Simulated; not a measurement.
# Sn4Mo4Sb2, a composed functional: a self-consistent calculation at fixed positions

Program: an electronic-structure code (development build), plane waves with its own PAW datasets. The cell is a known structure type with other elements put in, then strained and with its atoms displaced. It was generated, and needn't be a real material.

## Input

Lengths are in Å, energies in eV and positions fractional. Keys for the starting density, mixing and convergence are left out.

```yaml
crystal:
  lattice:
    - [6.868928, 0.006134, 0.010606]
    - [0.002999, 3.355381, -0.010212]
    - [-2.613961, -0.031283, 9.548929]
  atoms:
    - { symbol: Sn, position: [0.24733, 0.262396, 0.017072] }
    - { symbol: Sn, position: [0.70573, 0.689536, 0.98292] }
    - { symbol: Mo, position: [0.697343, 0.267057, 0.465135] }
    - { symbol: Mo, position: [0.318688, 0.768584, 0.535593] }
    - { symbol: Sb, position: [0.02549, 0.272565, 0.354623] }
    - { symbol: Sb, position: [0.021516, 0.85044, 0.66992] }
    - { symbol: Sn, position: [0.508529, 0.257219, 0.688949] }
    - { symbol: Sn, position: [0.505862, 0.712873, 0.304684] }
    - { symbol: Mo, position: [0.887385, 0.241509, 0.882777] }
    - { symbol: Mo, position: [0.091059, 0.789351, 0.126273] }
kpoints:
  mp_grid: { grid: [3, 5, 2], shift: [0.0, 0.0, 0.5] }
magnetization:
  spin_polarized: false
scf:
  occupations: { method: fermi_dirac }
  lower_state_search: "off"
hamiltonian:
  pseudopotentials: { kind: paw }
  xc: { exchange: r2scan, correlation: pbe }
basis:
  ecutwfc: 500
```

## Result

- Free energy: -57008.7386 eV per cell, -5700.8739 eV per atom (its zero depends on the PAW datasets)
- Energy extrapolated to zero smearing: -57008.6154 eV per cell
- Valence electrons: 142
- k-points at the start of the run: 15
- Spin: not polarised

Electrons near each atom are the smooth valence density's integral over a sphere (radii in Å: Sn 1.40, Mo 1.40, Sb 1.40). The spheres may overlap, only waves up to 11 Å⁻¹ are summed, and the values aren't ionic charges.

| Atom | Electrons |
|---|---|
| Sn 1 | 12.73 |
| Sn 2 | 12.60 |
| Mo 3 | 12.79 |
| Mo 4 | 12.90 |
| Sb 5 | 13.17 |
| Sb 6 | 13.09 |
| Sn 7 | 12.69 |
| Sn 8 | 12.61 |
| Mo 9 | 13.01 |
| Mo 10 | 12.96 |

Long-wave Fourier components of the smooth valence density, as its integral over the cell times exp(-iG·r), in electrons:

| h k l | d, Å | Re | Im |
|---|---|---|---|
| 0 0 1 | 9.553 | -5.32 | 0.51 |
| 1 0 0 | 6.628 | 8.90 | -1.43 |
| 1 0 -1 | 6.271 | 22.0 | 2.46 |
| 1 0 1 | 4.879 | 5.86 | 1.49 |
| 0 0 2 | 4.776 | 16.3 | 0.66 |
| 1 0 -2 | 4.472 | 22.8 | 0.38 |
| 1 0 2 | 3.467 | -22.7 | 1.93 |
| 2 0 -1 | 3.421 | -3.93 | -1.28 |
| 0 1 0 | 3.355 | 0.53 | -2.89 |
| 2 0 0 | 3.314 | 12.1 | -10.3 |
| 1 0 -3 | 3.219 | 0.33 | 3.68 |
| 0 0 3 | 3.184 | 25.7 | -2.27 |
| 0 1 -1 | 3.172 | -10.7 | -5.01 |
| 0 1 1 | 3.160 | 4.33 | 7.65 |

This state isn't known to be the ground state.
